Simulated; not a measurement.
# URu3B2, PBE: a self-consistent calculation at fixed positions

Program: an electronic-structure code (development build), plane waves with its own PAW datasets. The cell matches entry 1510825 of the Crystallography Open Database, at 1.028 times its volume per atom.

## Input

Lengths are in Å, energies in eV and positions fractional. Keys for the starting density, mixing and convergence are left out.

```yaml
crystal:
  lattice:
    - [5.52722326, 0.0, 0.0]
    - [-2.76361163, 4.78672069, 0.0]
    - [0.0, 0.0, 2.98768825]
  atoms:
    - { symbol: U, position: [0.0, 0.0, 0.0] }
    - { symbol: Ru, position: [0.5, 0.0, 0.5] }
    - { symbol: Ru, position: [0.5, 0.5, 0.5] }
    - { symbol: Ru, position: [0.0, 0.5, 0.5] }
    - { symbol: B, position: [0.3333, 0.6667, 0.0] }
    - { symbol: B, position: [0.6666, 0.3333, 0.0] }
kpoints:
  mp_grid: { grid: [4, 4, 6], shift: [0.0, 0.0, 0.0] }
magnetization:
  spin_polarized: true
scf:
  occupations: { method: fermi_dirac }
hamiltonian:
  pseudopotentials: { kind: paw }
  xc: pbe
basis:
  ecutwfc: 420
```

## Result

- Free energy: -32041.1855 eV per cell, -5340.1976 eV per atom (its zero depends on the PAW datasets)
- Energy extrapolated to zero smearing: -32041.1101 eV per cell
- Valence electrons: 68
- k-points at the start of the run: 28
- Spin: collinear
- Total spin moment of the cell: about 1.4 μB

Electrons near each atom are the smooth valence density's integral over a sphere (radii in Å: U 1.40, Ru 1.40, B 1.15). The spheres may overlap, only waves up to 11 Å⁻¹ are summed, and the values aren't ionic charges. The spin moments are the program's own, from other spheres that don't overlap.

| Atom | Electrons | Spin moment, μB |
|---|---|---|
| U 1 | 10.98 | 1.49 |
| Ru 2 | 15.55 | -0.10 |
| Ru 3 | 15.55 | -0.10 |
| Ru 4 | 15.55 | -0.10 |
| B 5 | 3.19 | 0.00 |
| B 6 | 3.19 | 0.00 |

Long-wave Fourier components of the smooth valence density, as the integral over the cell of the density times exp(-iG·r), in electrons:

| h k l | d, Å | Re | Im |
|---|---|---|---|
| 0 1 0 | 4.787 | -5.73 | 0.00 |
| 1 0 0 | 4.787 | -5.73 | 0.00 |
| 1 -1 0 | 4.787 | -5.73 | 0.00 |
| 0 0 1 | 2.988 | -20.8 | 0.00 |
| 1 1 0 | 2.764 | -1.93 | 0.00 |
| 1 -2 0 | 2.764 | -1.93 | 0.00 |
| 2 -1 0 | 2.764 | -1.93 | 0.00 |
| 0 1 1 | 2.534 | 10.9 | 0.00 |
| 0 1 -1 | 2.534 | 10.9 | 0.00 |
| 1 0 1 | 2.534 | 10.9 | 0.00 |
| 1 0 -1 | 2.534 | 10.9 | 0.00 |
| 1 -1 1 | 2.534 | 10.9 | 0.00 |
| 1 -1 -1 | 2.534 | 10.9 | 0.00 |
| 0 2 0 | 2.393 | 25.0 | 0.00 |

This state isn't known to be the ground state. An open f shell has many self-consistent states, and a run often ends in a higher one.
